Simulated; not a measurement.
# Ca21N6Tl9, a composed functional: a self-consistent calculation at fixed positions

Program: an electronic-structure code (development build), plane waves with its own PAW datasets. The cell is a slab in vacuum. It was generated, and needn't be a real material.

## Input

Lengths are in Å, energies in eV and positions fractional. Keys for the starting density, mixing and convergence are left out.

```yaml
crystal:
  lattice:
    - [12.947674, 0.0, 0.0]
    - [0.031578, -4.955058, 0.0]
    - [0.0, 0.0, 27.584724]
  atoms:
    - { symbol: Ca, position: [0.997948, 0.009125, 0.008296] }
    - { symbol: Ca, position: [0.915336, 0.984622, 0.187828] }
    - { symbol: Ca, position: [0.840843, 0.974596, 0.364772] }
    - { symbol: "N", position: [0.194459, 0.991678, 0.029023] }
    - { symbol: "N", position: [0.116513, 0.996171, 0.205796] }
    - { symbol: "N", position: [0.033897, 0.985215, 0.38278] }
    - { symbol: "N", position: [0.724366, 0.995318, 0.167375] }
    - { symbol: "N", position: [0.643024, 0.983793, 0.347353] }
    - { symbol: "N", position: [0.559488, 0.98363, 0.527891] }
    - { symbol: Ca, position: [0.765809, 0.999239, 0.079563] }
    - { symbol: Ca, position: [0.682929, 0.978483, 0.2585] }
    - { symbol: Ca, position: [0.610658, 0.989853, 0.437936] }
    - { symbol: Ca, position: [0.144457, 0.996278, 0.113569] }
    - { symbol: Ca, position: [0.074067, 0.997685, 0.296329] }
    - { symbol: Ca, position: [0.99512, 0.981448, 0.470713] }
    - { symbol: Ca, position: [0.382981, 0.011077, 0.045176] }
    - { symbol: Ca, position: [0.298534, 0.990597, 0.221858] }
    - { symbol: Ca, position: [0.220972, 0.992187, 0.401718] }
    - { symbol: Ca, position: [0.539874, 0.001507, 0.1515] }
    - { symbol: Ca, position: [0.462103, 0.976749, 0.329229] }
    - { symbol: Ca, position: [0.37674, 0.977028, 0.509484] }
    - { symbol: Tl, position: [0.562747, 0.499836, 0.061609] }
    - { symbol: Tl, position: [0.485, 0.492239, 0.240286] }
    - { symbol: Tl, position: [0.401806, 0.477836, 0.419872] }
    - { symbol: Tl, position: [0.355168, 0.489924, 0.136746] }
    - { symbol: Tl, position: [0.276694, 0.493481, 0.311992] }
    - { symbol: Tl, position: [0.19537, 0.473311, 0.493663] }
    - { symbol: Tl, position: [0.954909, 0.487249, 0.098227] }
    - { symbol: Tl, position: [0.876734, 0.494353, 0.275951] }
    - { symbol: Tl, position: [0.801867, 0.476278, 0.455351] }
    - { symbol: Ca, position: [0.187966, 0.500866, 0.026565] }
    - { symbol: Ca, position: [0.11098, 0.490442, 0.205816] }
    - { symbol: Ca, position: [0.033556, 0.466435, 0.384304] }
    - { symbol: Ca, position: [0.725321, 0.505836, 0.16883] }
    - { symbol: Ca, position: [0.648819, 0.488392, 0.347738] }
    - { symbol: Ca, position: [0.569085, 0.488967, 0.528145] }
kpoints:
  mp_grid: { grid: [2, 4, 1], shift: [0.0, 0.5, 0.0] }
magnetization:
  spin_polarized: false
scf:
  occupations: { method: fermi_dirac, width: 0.0154 }
  lower_state_search: "off"
hamiltonian:
  pseudopotentials: { kind: paw }
  xc: { exchange: r2scan, correlation: pbesol }
basis:
  ecutwfc: 500
```

## Result

- Free energy: -143916.5480 eV per cell, -3997.6819 eV per atom (its zero depends on the PAW datasets)
- Energy extrapolated to zero smearing: -143916.5352 eV per cell
- Valence electrons: 357
- k-points at the start of the run: 4
- Spin: not polarised

Electrons near each atom are the smooth valence density's integral over a sphere (radii in Å: Ca 1.40, N 1.02, Tl 1.40). The spheres may overlap, only waves up to 11 Å⁻¹ are summed, and the values aren't ionic charges.

| Atom | Electrons |
|---|---|
| Ca 1 | 8.32 |
| Ca 2 | 8.40 |
| Ca 3 | 8.40 |
| N 4 | 4.69 |
| N 5 | 4.73 |
| N 6 | 4.77 |
| N 7 | 4.75 |
| N 8 | 4.75 |
| N 9 | 4.61 |
| Ca 10 | 8.36 |
| Ca 11 | 8.42 |
| Ca 12 | 8.40 |
| Ca 13 | 8.44 |
| Ca 14 | 8.43 |
| Ca 15 | 8.35 |
| Ca 16 | 8.35 |
| Ca 17 | 8.42 |
| Ca 18 | 8.41 |
| Ca 19 | 8.42 |
| Ca 20 | 8.42 |
| Ca 21 | 8.39 |
| Tl 22 | 11.27 |
| Tl 23 | 11.32 |
| Tl 24 | 11.30 |
| Tl 25 | 11.31 |
| Tl 26 | 11.31 |
| Tl 27 | 11.27 |
| Tl 28 | 11.33 |
| Tl 29 | 11.34 |
| Tl 30 | 11.28 |
| Ca 31 | 8.41 |
| Ca 32 | 8.44 |
| Ca 33 | 8.47 |
| Ca 34 | 8.46 |
| Ca 35 | 8.45 |
| Ca 36 | 8.37 |

Long-wave Fourier components of the smooth valence density, as its integral over the cell times exp(-iG·r), in electrons:

| h k l | d, Å | Re | Im |
|---|---|---|---|
| 0 0 1 | 27.585 | -24.9 | -207 |
| 0 0 2 | 13.792 | 21.7 | -6.38 |
| 1 0 0 | 12.947 | -5.71 | -13.4 |
| 1 0 1 | 11.721 | 15.5 | -7.33 |
| 1 0 -1 | 11.721 | 14.5 | -2.81 |
| 1 0 2 | 9.440 | -4.68 | -7.20 |
| 1 0 -2 | 9.440 | -2.38 | -23.1 |
| 0 0 3 | 9.195 | -21.4 | -56.1 |
| 1 0 3 | 7.497 | 12.8 | -13.7 |
| 1 0 -3 | 7.497 | 13.8 | 2.46 |
| 0 0 4 | 6.896 | 16.9 | -9.92 |
| 2 0 0 | 6.474 | 7.77 | -11.9 |
| 2 0 1 | 6.303 | -0.88 | 2.01 |
| 2 0 -1 | 6.303 | 0.91 | -0.42 |

This state isn't known to be the ground state.
